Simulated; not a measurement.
# PbZn4F9, LDA: a self-consistent calculation at fixed positions

Program: an electronic-structure code (development build), plane waves with its own PAW datasets. The cell is a slab in vacuum. It was generated, and needn't be a real material.

## Input

Lengths are in Å, energies in eV and positions fractional. Keys for the starting density, mixing and convergence are left out.

```yaml
crystal:
  lattice:
    - [6.997886, 0.0, 0.0]
    - [3.075869, 6.62487, 0.0]
    - [0.0, 0.0, 20.74798914]
  atoms:
    - { symbol: Pb, position: [0.905632, 0.088022, 0.47385158] }
    - { symbol: Zn, position: [0.669529, 0.639839, 0.40967826] }
    - { symbol: F, position: [0.213862, 0.169241, 0.41644812] }
    - { symbol: F, position: [0.496615, 0.267501, 0.50399662] }
    - { symbol: Zn, position: [0.37476, 0.553884, 0.51707898] }
    - { symbol: Zn, position: [0.892485, 0.610333, 0.55437806] }
    - { symbol: F, position: [0.102278, 0.654312, 0.52426883] }
    - { symbol: Zn, position: [0.417483, 0.065239, 0.47680102] }
    - { symbol: F, position: [0.300743, 0.004953, 0.53700915] }
    - { symbol: F, position: [0.639468, 0.90193, 0.44330725] }
    - { symbol: F, position: [0.821942, 0.475622, 0.49194592] }
    - { symbol: F, position: [0.490886, 0.590998, 0.59032175] }
    - { symbol: F, position: [0.448482, 0.691349, 0.44429676] }
    - { symbol: F, position: [0.659366, 0.8518, 0.58363222] }
kpoints:
  mp_grid: { grid: [3, 3, 1], shift: [0.5, 0.0, 0.0] }
magnetization:
  spin_polarized: false
scf:
  occupations: { method: fermi_dirac, width: 0.0862 }
  lower_state_search: "off"
hamiltonian:
  pseudopotentials: { kind: paw }
  xc: lda
efield:
  axis: 3
  dipole_correction: true
basis:
  ecutwfc: 420
```

## Result

- Free energy: -31726.3897 eV per cell, -2266.1707 eV per atom (its zero depends on the PAW datasets)
- Energy extrapolated to zero smearing: -31726.3312 eV per cell
- Valence electrons: 125
- k-points at the start of the run: 5
- Spin: not polarised

Electrons near each atom are the smooth valence density's integral over a sphere (radii in Å: Pb 1.40, Zn 1.40, F 0.96). The spheres may overlap, only waves up to 11 Å⁻¹ are summed, and the values aren't ionic charges.

| Atom | Electrons |
|---|---|
| Pb 1 | 11.60 |
| Zn 2 | 12.42 |
| F 3 | 6.68 |
| F 4 | 6.71 |
| Zn 5 | 12.46 |
| Zn 6 | 12.09 |
| F 7 | 6.82 |
| Zn 8 | 13.85 |
| F 9 | 6.75 |
| F 10 | 6.82 |
| F 11 | 6.70 |
| F 12 | 6.66 |
| F 13 | 6.85 |
| F 14 | 6.60 |

Long-wave Fourier components of the smooth valence density, as its integral over the cell times exp(-iG·r), in electrons:

| h k l | d, Å | Re | Im |
|---|---|---|---|
| 0 0 1 | 20.748 | -117 | -3.54 |
| 0 0 2 | 10.374 | 94.8 | 5.93 |
| 0 0 3 | 6.916 | -64.9 | -6.53 |
| 0 1 0 | 6.625 | -5.10 | 19.3 |
| 1 0 0 | 6.347 | -24.5 | 6.72 |
| 0 1 1 | 6.311 | -0.61 | -22.0 |
| 0 1 -1 | 6.311 | 8.99 | -10.9 |
| 1 0 1 | 6.069 | 23.4 | -3.22 |
| 1 0 -1 | 6.069 | 20.7 | -6.80 |
| 1 1 0 | 6.022 | -15.6 | -16.1 |
| 1 1 1 | 5.783 | 5.73 | 15.2 |
| 1 1 -1 | 5.783 | 21.4 | 11.0 |
| 0 1 2 | 5.583 | 6.81 | 19.4 |
| 0 1 -2 | 5.583 | -10.6 | -1.84 |

This state isn't known to be the ground state.
